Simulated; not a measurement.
# Ga2H2W, PBE: a self-consistent calculation at fixed positions

Program: an electronic-structure code (development build), plane waves with its own PAW datasets. The cell is a known structure type with other elements put in, then strained and with its atoms displaced. It was generated, and needn't be a real material.

## Input

Lengths are in Å, energies in eV and positions fractional. Keys for the starting density, mixing and convergence are left out.

```yaml
crystal:
  lattice:
    - [2.083939, 3.569671, -0.011368]
    - [-2.046304, 3.547942, 0.022354]
    - [-0.036069, 0.006784, 4.430248]
  atoms:
    - { symbol: Ga, position: [0.297796, 0.365612, 0.50585] }
    - { symbol: Ga, position: [0.650795, 0.667382, 0.550474] }
    - { symbol: H, position: [0.327318, 0.319186, 0.103806] }
    - { symbol: H, position: [0.601961, 0.717024, 0.895039] }
    - { symbol: W, position: [0.041491, 0.981431, 0.973156] }
kpoints:
  mp_grid: { grid: [5, 5, 4], shift: [0.5, 0.0, 0.0] }
magnetization:
  spin_polarized: false
scf:
  occupations: { method: methfessel_paxton, width: 0.0723 }
  lower_state_search: "off"
hamiltonian:
  pseudopotentials: { kind: paw }
  xc: pbe
basis:
  ecutwfc: 420
```

## Result

- Free energy: -17976.8371 eV per cell, -3595.3674 eV per atom (its zero depends on the PAW datasets)
- Energy extrapolated to zero smearing: -17976.8365 eV per cell
- Valence electrons: 42
- k-points at the start of the run: 51
- Spin: not polarised

Electrons near each atom are the smooth valence density's integral over a sphere (radii in Å: Ga 1.40, H 0.66, W 1.40). The spheres may overlap, only waves up to 11 Å⁻¹ are summed, and the values aren't ionic charges.

| Atom | Electrons |
|---|---|
| Ga 1 | 12.28 |
| Ga 2 | 12.47 |
| H 3 | 0.59 |
| H 4 | 0.69 |
| W 5 | 11.96 |

Long-wave Fourier components of the smooth valence density, as its integral over the cell times exp(-iG·r), in electrons:

| h k l | d, Å | Re | Im |
|---|---|---|---|
| 0 0 1 | 4.430 | -9.75 | 5.49 |
| 1 0 0 | 3.588 | -1.27 | -3.94 |
| 1 1 0 | 3.559 | -1.41 | -1.93 |
| 0 1 0 | 3.556 | -3.34 | 2.31 |
| 1 0 -1 | 2.806 | 15.3 | 0.38 |
| 0 1 1 | 2.794 | 13.1 | -0.18 |
| 1 1 1 | 2.779 | 16.8 | -1.05 |
| 1 0 1 | 2.771 | 10.8 | -1.02 |
| 1 1 -1 | 2.770 | 10.8 | -0.88 |
| 0 1 -1 | 2.752 | 18.8 | 0.50 |
| 0 0 2 | 2.215 | 18.1 | -3.41 |
| 2 1 0 | 2.067 | 18.4 | 1.72 |
| 1 -1 0 | 2.065 | 18.1 | 2.39 |
| 1 2 0 | 2.048 | 18.9 | -0.75 |

This state isn't known to be the ground state.
